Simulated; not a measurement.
# Cu2FeSnS4, a composed functional: a self-consistent calculation at fixed positions

Program: an electronic-structure code (development build), plane waves with its own PAW datasets. The cell is strained, with displaced atoms. It was generated, and needn't be a real material.

## Input

Lengths are in Å, energies in eV and positions fractional. Keys for the starting density, mixing and convergence are left out.

```yaml
crystal:
  lattice:
    - [-0.033871, 5.44051, -0.01595]
    - [5.518927, -0.033871, -0.019296]
    - [2.761517, 2.719016, -5.207019]
  atoms:
    - { symbol: Cu, position: [0.685156, 0.246438, 0.554814] }
    - { symbol: Cu, position: [0.254616, 0.73576, 0.511018] }
    - { symbol: Fe, position: [0.044949, 0.998759, 0.987145] }
    - { symbol: Sn, position: [0.525768, 0.522686, 0.041467] }
    - { symbol: S, position: [0.645728, 0.62599, 0.260875] }
    - { symbol: S, position: [0.357959, 0.866188, 0.735413] }
    - { symbol: S, position: [0.090063, 0.058338, 0.299974] }
    - { symbol: S, position: [0.873495, 0.327364, 0.777269] }
kpoints:
  mp_grid: { grid: [4, 4, 4], shift: [0.0, 0.5, 0.5] }
magnetization:
  spin_polarized: false
scf:
  occupations: { method: gaussian, width: 0.2795 }
  lower_state_search: "off"
hamiltonian:
  pseudopotentials: { kind: paw }
  xc:
    exchange: { pbe: { weight: 1.0, kappa: 0.683, mu: 0.1127 } }
    correlation: lyp
basis:
  ecutwfc: 420
```

## Result

- Free energy: -27045.0966 eV per cell, -3380.6371 eV per atom (its zero depends on the PAW datasets)
- Energy extrapolated to zero smearing: -27044.9410 eV per cell
- Valence electrons: 92
- k-points at the start of the run: 32
- Spin: not polarised

Electrons near each atom are the smooth valence density's integral over a sphere (radii in Å: Cu 1.40, Fe 1.40, Sn 1.40, S 1.32). The spheres may overlap, only waves up to 11 Å⁻¹ are summed, and the values aren't ionic charges.

| Atom | Electrons |
|---|---|
| Cu 1 | 18.75 |
| Cu 2 | 18.92 |
| Fe 3 | 15.84 |
| Sn 4 | 12.54 |
| S 5 | 5.76 |
| S 6 | 5.56 |
| S 7 | 5.32 |
| S 8 | 5.41 |

Long-wave Fourier components of the smooth valence density, as the integral over the cell of the density times exp(-iG·r), in electrons:

| h k l | d, Å | Re | Im |
|---|---|---|---|
| 0 0 1 | 5.189 | -9.75 | 5.38 |
| 0 1 1 | 4.887 | 9.96 | 3.98 |
| 0 1 0 | 4.858 | 3.84 | 2.47 |
| 1 0 1 | 4.830 | 7.67 | 2.38 |
| 1 0 0 | 4.806 | -3.27 | -2.66 |
| 1 -1 0 | 3.898 | -8.61 | -8.34 |
| 1 1 1 | 3.850 | -11.0 | -7.86 |
| 1 -1 -1 | 3.118 | 45.1 | 18.0 |
| 1 -1 1 | 3.116 | 46.0 | -17.3 |
| 1 1 2 | 3.106 | 46.0 | -1.45 |
| 1 1 0 | 3.079 | 49.6 | -8.74 |
| 0 1 2 | 2.941 | -2.63 | 9.49 |
| 1 0 2 | 2.927 | 5.95 | 4.54 |
| 0 1 -1 | 2.922 | -1.75 | -2.98 |

This state isn't known to be the ground state. Spin polarisation was switched off, and a magnetic state may lie much lower.
